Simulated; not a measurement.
# ErCo5, r2SCAN: a self-consistent calculation at fixed positions

Program: an electronic-structure code (development build), plane waves with its own PAW datasets. The cell is a known structure type with other elements put in, at an estimated volume. It was generated, and needn't be a real material.

## Input

Lengths are in Å, energies in eV and positions fractional. Keys for the starting density, mixing and convergence are left out.

```yaml
crystal:
  lattice:
    - [2.45682, 4.255333, 0.0]
    - [-2.45682, 4.255333, 0.0]
    - [0.0, 0.0, 3.881247]
  atoms:
    - { symbol: Er, position: [0.0, 0.0, 0.0] }
    - { symbol: Co, position: [0.5, 0.5, 0.5] }
    - { symbol: Co, position: [0.5, 0.0, 0.5] }
    - { symbol: Co, position: [0.0, 0.5, 0.5] }
    - { symbol: Co, position: [0.3333, 0.3334, 0.0] }
    - { symbol: Co, position: [0.6666, 0.6667, 0.0] }
kpoints:
  mp_grid: { grid: [4, 4, 5], shift: [0.0, 0.0, 0.0] }
magnetization:
  spin_polarized: false
scf:
  occupations: { method: fermi_dirac }
  lower_state_search: standard
hamiltonian:
  pseudopotentials: { kind: paw }
  xc: r2scan
basis:
  ecutwfc: 500
```

## Result

- Free energy: -37752.4490 eV per cell, -6292.0748 eV per atom (its zero depends on the PAW datasets)
- Energy extrapolated to zero smearing: -37752.1067 eV per cell
- Valence electrons: 107
- k-points at the start of the run: 42 (the crystal's symmetry wasn't imposed)
- Spin: not polarised

Electrons near each atom are the smooth valence density's integral over a sphere (radii in Å: Er 1.40, Co 1.39). The spheres may overlap, only waves up to 11 Å⁻¹ are summed, and the values aren't ionic charges.

| Atom | Electrons |
|---|---|
| Er 1 | 20.08 |
| Co 2 | 17.01 |
| Co 3 | 17.01 |
| Co 4 | 17.01 |
| Co 5 | 16.99 |
| Co 6 | 16.99 |

Long-wave Fourier components of the smooth valence density, as its integral over the cell times exp(-iG·r), in electrons:

| h k l | d, Å | Re | Im |
|---|---|---|---|
| 0 1 0 | 4.255 | -11.6 | 0.00 |
| 1 0 0 | 4.255 | -11.6 | 0.00 |
| 1 1 0 | 4.255 | -11.6 | 0.00 |
| 0 0 1 | 3.881 | 2.70 | 0.00 |
| 0 1 1 | 2.868 | 14.1 | 0.00 |
| 0 1 -1 | 2.868 | 14.1 | 0.00 |
| 1 0 1 | 2.868 | 14.1 | 0.00 |
| 1 0 -1 | 2.868 | 14.1 | 0.00 |
| 1 1 1 | 2.868 | 14.1 | 0.00 |
| 1 1 -1 | 2.868 | 14.1 | 0.00 |
| 1 -1 0 | 2.457 | 23.6 | 0.01 |
| 1 2 0 | 2.457 | 23.6 | -0.01 |
| 2 1 0 | 2.457 | 23.6 | 0.01 |
| 0 2 0 | 2.128 | 31.0 | 0.01 |

This state isn't known to be the ground state.
